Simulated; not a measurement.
# Se4Rb4Ir2, a composed functional: a self-consistent calculation at fixed positions

Program: an electronic-structure code (development build), plane waves with its own PAW datasets. The cell is a known structure type with other elements put in, then strained and with its atoms displaced. It was generated, and needn't be a real material.

## Input

Lengths are in Å, energies in eV and positions fractional. Keys for the starting density, mixing and convergence are left out.

```yaml
crystal:
  lattice:
    - [-0.066853, -0.068129, 6.396744]
    - [7.37049, 0.053401, -0.075604]
    - [3.767955, 7.008956, -3.307279]
  atoms:
    - { symbol: Se, position: [0.944638, 0.299001, 0.829833] }
    - { symbol: Se, position: [0.074059, 0.721832, 0.173664] }
    - { symbol: Se, position: [0.607989, 0.093745, 0.220118] }
    - { symbol: Se, position: [0.415363, 0.887174, 0.833904] }
    - { symbol: Rb, position: [0.135078, 0.228723, 0.305511] }
    - { symbol: Rb, position: [0.866451, 0.785232, 0.722444] }
    - { symbol: Rb, position: [0.332783, 0.50547, 0.709588] }
    - { symbol: Rb, position: [0.676839, 0.49591, 0.295399] }
    - { symbol: Ir, position: [0.23019, 0.00515, 0.996491] }
    - { symbol: Ir, position: [0.758284, 0.978494, 0.005433] }
kpoints:
  mp_grid: { grid: [3, 3, 3], shift: [0.0, 0.5, 0.5] }
magnetization:
  spin_polarized: false
scf:
  occupations: { method: fermi_dirac }
  lower_state_search: "off"
hamiltonian:
  pseudopotentials: { kind: paw }
  xc: { exchange: { b88: 0.26, pbe: 0.74 }, correlation: lda }
basis:
  ecutwfc: 420
```

## Result

- Free energy: -59368.1918 eV per cell, -5936.8192 eV per atom (its zero depends on the PAW datasets)
- Energy extrapolated to zero smearing: -59368.0527 eV per cell
- Valence electrons: 134
- k-points at the start of the run: 14
- Spin: not polarised

Electrons near each atom are the smooth valence density's integral over a sphere (radii in Å: Se 1.40, Rb 1.40, Ir 1.40). The spheres may overlap, only waves up to 11 Å⁻¹ are summed, and the values aren't ionic charges.

| Atom | Electrons |
|---|---|
| Se 1 | 15.21 |
| Se 2 | 15.38 |
| Se 3 | 14.98 |
| Se 4 | 15.18 |
| Rb 5 | 7.48 |
| Rb 6 | 7.49 |
| Rb 7 | 7.49 |
| Rb 8 | 7.49 |
| Ir 9 | 15.96 |
| Ir 10 | 15.98 |

Long-wave Fourier components of the smooth valence density, as its integral over the cell times exp(-iG·r), in electrons:

| h k l | d, Å | Re | Im |
|---|---|---|---|
| 0 0 1 | 6.947 | 47.1 | -1.73 |
| 0 1 1 | 6.548 | 32.4 | 2.40 |
| 0 1 0 | 6.472 | 34.3 | 3.32 |
| 1 0 -1 | 5.855 | -1.78 | -2.61 |
| 1 0 0 | 5.764 | 8.03 | 0.56 |
| 1 -1 -1 | 4.879 | 7.30 | -1.42 |
| 1 1 0 | 4.781 | -5.52 | -0.20 |
| 1 -1 -2 | 4.041 | 33.5 | 3.63 |
| 1 1 -1 | 3.950 | -27.8 | -1.48 |
| 1 -1 0 | 3.947 | -22.0 | 3.49 |
| 0 1 2 | 3.946 | 36.9 | 4.86 |
| 1 1 1 | 3.927 | 26.9 | -5.26 |
| 0 1 -1 | 3.897 | 33.4 | 8.07 |
| 1 0 -2 | 3.788 | 1.35 | 0.02 |

This state isn't known to be the ground state.
